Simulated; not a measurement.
# Ba15O16, PBE: a self-consistent calculation at fixed positions

Program: an electronic-structure code (development build), plane waves with its own PAW datasets. The cell is a crystal's, with a point defect. It was generated, and needn't be a real material.

## Input

Lengths are in Å, energies in eV and positions fractional. Keys for the starting density, mixing and convergence are left out.

```yaml
crystal:
  lattice:
    - [-5.48909692, 5.48909692, 5.48909692]
    - [5.48909692, -5.48909692, 5.48909692]
    - [5.48909692, 5.48909692, -5.48909692]
  atoms:
    - { symbol: Ba, position: [0.0, 0.25, 0.75] }
    - { symbol: Ba, position: [0.0, 0.5, 0.5] }
    - { symbol: Ba, position: [0.0, 0.75, 0.25] }
    - { symbol: Ba, position: [0.25, 0.0, 0.75] }
    - { symbol: Ba, position: [0.25, 0.25, 0.5] }
    - { symbol: Ba, position: [0.25, 0.5, 0.25] }
    - { symbol: Ba, position: [0.25, 0.75, 0.0] }
    - { symbol: Ba, position: [0.5, 0.0, 0.5] }
    - { symbol: Ba, position: [0.5, 0.25, 0.25] }
    - { symbol: Ba, position: [0.5, 0.5, 0.0] }
    - { symbol: Ba, position: [0.5, 0.75, 0.75] }
    - { symbol: Ba, position: [0.75, 0.0, 0.25] }
    - { symbol: Ba, position: [0.75, 0.25, 0.0] }
    - { symbol: Ba, position: [0.75, 0.5, 0.75] }
    - { symbol: Ba, position: [0.75, 0.75, 0.5] }
    - { symbol: O, position: [0.5, 0.5, 0.5] }
    - { symbol: O, position: [0.5, 0.75, 0.25] }
    - { symbol: O, position: [0.5, 0.0, 0.0] }
    - { symbol: O, position: [0.5, 0.25, 0.75] }
    - { symbol: O, position: [0.75, 0.5, 0.25] }
    - { symbol: O, position: [0.74801691, 0.74801691, 0.0], spin: 0.3333 }
    - { symbol: O, position: [0.74801691, 0.0, 0.74801691], spin: 0.3333 }
    - { symbol: O, position: [0.75, 0.25, 0.5] }
    - { symbol: O, position: [0.0, 0.5, 0.0] }
    - { symbol: O, position: [0.0, 0.74801691, 0.74801691], spin: 0.3333 }
    - { symbol: O, position: [0.0, 0.0, 0.5] }
    - { symbol: O, position: [0.0, 0.25198309, 0.25198309], spin: 0.3333 }
    - { symbol: O, position: [0.25, 0.5, 0.75] }
    - { symbol: O, position: [0.25, 0.75, 0.5] }
    - { symbol: O, position: [0.25198309, 0.0, 0.25198309], spin: 0.3333 }
    - { symbol: O, position: [0.25198309, 0.25198309, 0.0], spin: 0.3333 }
kpoints:
  mp_grid: { grid: [3, 3, 3], shift: [0.5, 0.5, 0.5] }
magnetization:
  spin_polarized: true
scf:
  occupations: { method: fermi_dirac, width: 0.0249 }
hamiltonian:
  pseudopotentials: { kind: paw }
  xc: pbe
basis:
  ecutwfc: 420
```

## Result

- Free energy: -98355.9767 eV per cell, -3172.7734 eV per atom (its zero depends on the PAW datasets)
- Energy extrapolated to zero smearing: -98355.9619 eV per cell
- Valence electrons: 246
- k-points at the start of the run: 4
- Spin: collinear

Electrons near each atom are the smooth valence density's integral over a sphere (radii in Å: Ba 1.40, O 0.95). The spheres may overlap, only waves up to 11 Å⁻¹ are summed, and the values aren't ionic charges. The spin moments are the program's own, from other spheres that don't overlap.

| Atom | Electrons | Spin moment, μB |
|---|---|---|
| Ba 1 | 7.43 | 0.00 |
| Ba 2 | 7.44 | 0.01 |
| Ba 3 | 7.43 | 0.00 |
| Ba 4 | 7.43 | 0.00 |
| Ba 5 | 7.43 | 0.00 |
| Ba 6 | 7.43 | 0.00 |
| Ba 7 | 7.43 | 0.00 |
| Ba 8 | 7.44 | 0.01 |
| Ba 9 | 7.43 | 0.00 |
| Ba 10 | 7.44 | 0.01 |
| Ba 11 | 7.43 | 0.00 |
| Ba 12 | 7.43 | 0.00 |
| Ba 13 | 7.43 | 0.00 |
| Ba 14 | 7.43 | 0.00 |
| Ba 15 | 7.43 | 0.00 |
| O 16 | 5.59 | 0.02 |
| O 17 | 5.59 | 0.03 |
| O 18 | 5.59 | 0.02 |
| O 19 | 5.59 | 0.03 |
| O 20 | 5.59 | 0.03 |
| O 21 | 5.52 | 0.25 |
| O 22 | 5.52 | 0.25 |
| O 23 | 5.59 | 0.03 |
| O 24 | 5.59 | 0.02 |
| O 25 | 5.52 | 0.25 |
| O 26 | 5.59 | 0.02 |
| O 27 | 5.52 | 0.25 |
| O 28 | 5.59 | 0.03 |
| O 29 | 5.59 | 0.03 |
| O 30 | 5.52 | 0.25 |
| O 31 | 5.52 | 0.25 |

Long-wave Fourier components of the smooth valence density, as its integral over the cell times exp(-iG·r), in electrons:

| h k l | d, Å | Re | Im |
|---|---|---|---|
| 0 0 1 | 7.763 | -8.45 | 0.00 |
| 0 1 0 | 7.763 | -8.45 | 0.00 |
| 0 1 -1 | 7.763 | -8.45 | 0.00 |
| 1 0 0 | 7.763 | -8.45 | 0.00 |
| 1 0 -1 | 7.763 | -8.45 | 0.00 |
| 1 -1 0 | 7.763 | -8.45 | 0.00 |
| 1 1 -1 | 5.489 | -6.88 | 0.00 |
| 1 -1 1 | 5.489 | -6.88 | 0.00 |
| 1 -1 -1 | 5.489 | -6.88 | 0.00 |
| 0 1 1 | 4.482 | -6.04 | 0.00 |
| 0 1 -2 | 4.482 | -6.04 | 0.00 |
| 0 2 -1 | 4.482 | -6.04 | 0.00 |
| 1 0 1 | 4.482 | -6.04 | 0.00 |
| 1 0 -2 | 4.482 | -6.04 | 0.00 |

This state isn't known to be the ground state.
